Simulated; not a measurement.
# GdS2Rb, a composed functional: a self-consistent calculation at fixed positions

Program: an electronic-structure code (development build), plane waves with its own PAW datasets. The cell is strained, with displaced atoms. It was generated, and needn't be a real material.

## Input

Lengths are in Å, energies in eV and positions fractional. Keys for the starting density, mixing and convergence are left out.

```yaml
crystal:
  lattice:
    - [2.251551, 3.546081, 0.047329]
    - [-2.12163, 3.471071, 0.003871]
    - [-2.084225, 1.186918, 7.708229]
  atoms:
    - { symbol: Gd, position: [0.492759, 0.002139, 0.495018], spin: 7.0 }
    - { symbol: S, position: [0.237473, 0.523518, 0.686696], spin: 0.0 }
    - { symbol: S, position: [0.759708, 0.464489, 0.31318], spin: 0.0 }
    - { symbol: Rb, position: [0.003994, 0.015939, 0.999749], spin: 0.0 }
kpoints:
  mp_grid: { grid: [3, 3, 1], shift: [0, 0, 0] }
magnetization:
  spin_polarized: true
scf:
  occupations: { method: cold, width: 0.0143 }
hamiltonian:
  pseudopotentials: { kind: paw }
  xc: { preset: r2scan0, exx: 0.378 }
basis:
  ecutwfc: 500
```

## Result

The hybrid ran on the mesh above. Its free energy and density were then corrected to a 5×5×3 mesh, by adding the change that an r2SCAN run showed between the two meshes.

- Free energy: -14440.4785 eV per cell, -3610.1196 eV per atom (its zero depends on the PAW datasets)
- Valence electrons: 39
- k-points at the start of the run: 5
- Spin: collinear
- Total spin moment of the cell: about 7.0 μB

Electrons near each atom are the smooth valence density's integral over a sphere (radii in Å: Gd 1.40, S 1.32, Rb 1.40). The spheres may overlap, only waves up to 11 Å⁻¹ are summed, and the values aren't ionic charges. The spin moments are the program's own, from other spheres that don't overlap.

| Atom | Electrons | Spin moment, μB |
|---|---|---|
| Gd 1 | 15.51 | 7.01 |
| S 2 | 5.40 | -0.04 |
| S 3 | 5.42 | -0.04 |
| Rb 4 | 7.46 | 0.00 |

Long-wave Fourier components of the smooth valence density, as its integral over the cell times exp(-iG·r), in electrons:

| h k l | d, Å | Re | Im |
|---|---|---|---|
| 0 0 1 | 7.720 | -12.6 | -0.47 |
| 0 0 2 | 3.860 | 12.3 | 0.78 |
| 1 0 0 | 3.735 | -6.28 | -0.68 |
| 0 1 1 | 3.602 | -5.18 | -0.65 |
| 1 0 -1 | 3.559 | 10.1 | -0.02 |
| 0 1 0 | 3.492 | 9.78 | -0.91 |
| 1 1 0 | 3.460 | -5.76 | -0.95 |
| 1 1 1 | 3.369 | 9.80 | -0.17 |
| 1 0 1 | 3.195 | 20.8 | 0.78 |
| 0 1 2 | 3.075 | 19.5 | 0.28 |
| 1 1 -1 | 2.981 | 19.0 | -0.30 |
| 1 0 -2 | 2.889 | -2.70 | 0.08 |
| 0 1 -1 | 2.881 | -3.30 | 0.15 |
| 1 1 2 | 2.815 | -3.00 | -1.25 |

This state isn't known to be the ground state.
